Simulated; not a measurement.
# Re2O4, RPBE with spin-orbit coupling: a self-consistent calculation at fixed positions

Program: an electronic-structure code (development build), plane waves with its own PAW datasets. The cell is a known structure type with other elements put in, at an estimated volume. It was generated, and needn't be a real material.

## Input

Lengths are in Å, energies in eV and positions fractional. Keys for the starting density, mixing and convergence are left out.

```yaml
crystal:
  lattice:
    - [2.365391, 2.365391, 4.730782]
    - [-2.365391, 2.365391, 0.0]
    - [2.365391, 2.365391, 0.0]
  atoms:
    - { symbol: Re, position: [0.0, 0.0, 0.0], spin: 2, spin_axis: [0.40825, 0.40825, 0.8165] }
    - { symbol: Re, position: [0.5, 0.5, 0.0], spin: 2, spin_axis: [0.40825, 0.40825, 0.8165] }
    - { symbol: O, position: [0.25, 0.0, 0.25] }
    - { symbol: O, position: [0.75, 0.5, 0.25] }
    - { symbol: O, position: [0.25, 0.5, 0.75] }
    - { symbol: O, position: [0.75, 0.0, 0.75] }
kpoints:
  mp_grid: { grid: [4, 5, 7], shift: [0.0, 0.5, 0.0] }
magnetization:
  noncollinear: true
  spin_orbit: true
scf:
  occupations: { method: fermi_dirac }
hamiltonian:
  pseudopotentials: { kind: paw_fr }
  xc: rpbe
basis:
  ecutwfc: 420
```

## Result

- Free energy: -24087.1689 eV per cell, -4014.5282 eV per atom (its zero depends on the PAW datasets)
- Energy extrapolated to zero smearing: -24087.0977 eV per cell
- Valence electrons: 54
- k-points at the start of the run: 45
- Spin: spinor wavefunctions
- Total spin moment of the cell: about (0.1, 0.1, 1.8) μB

Electrons near each atom are the smooth valence density's integral over a sphere (radii in Å: Re 1.40, O 0.95). The spheres may overlap, only waves up to 11 Å⁻¹ are summed, and the values aren't ionic charges. The spin moments are the program's own, under a smooth weight round each atom that overlaps its neighbours', so an atom can show some of a neighbour's spin and they needn't add up to the total.

| Atom | Electrons | Spin moment (x, y, z), μB |
|---|---|---|
| Re 1 | 14.38 | 0.04, 0.04, 0.60 |
| Re 2 | 14.38 | 0.04, 0.04, 0.60 |
| O 3 | 5.91 | 0.01, 0.01, 0.20 |
| O 4 | 5.91 | 0.01, 0.01, 0.20 |
| O 5 | 5.91 | 0.01, 0.01, 0.20 |
| O 6 | 5.91 | 0.01, 0.01, 0.20 |

Long-wave Fourier components of the smooth valence density, as the integral over the cell of the density times exp(-iG·r), in electrons:

| h k l | d, Å | Re | Im |
|---|---|---|---|
| 0 0 1 | 2.731 | 14.7 | 0.00 |
| 1 1 0 | 2.731 | 14.7 | 0.00 |
| 1 -1 0 | 2.731 | 14.7 | 0.00 |
| 2 0 1 | 2.731 | 14.7 | 0.00 |
| 1 1 1 | 2.365 | -2.52 | 0.00 |
| 1 -1 1 | 2.365 | -2.52 | 0.00 |
| 2 0 0 | 2.365 | -2.52 | 0.00 |
| 0 2 0 | 1.673 | 15.4 | 0.00 |
| 1 1 -1 | 1.673 | 15.4 | 0.00 |
| 1 -1 -1 | 1.673 | 15.4 | 0.00 |
| 2 0 2 | 1.673 | 15.4 | 0.00 |
| 3 1 1 | 1.673 | 15.4 | 0.00 |
| 3 -1 1 | 1.673 | 15.4 | 0.00 |
| 2 0 -1 | 1.426 | 3.91 | 0.00 |

This state isn't known to be the ground state.
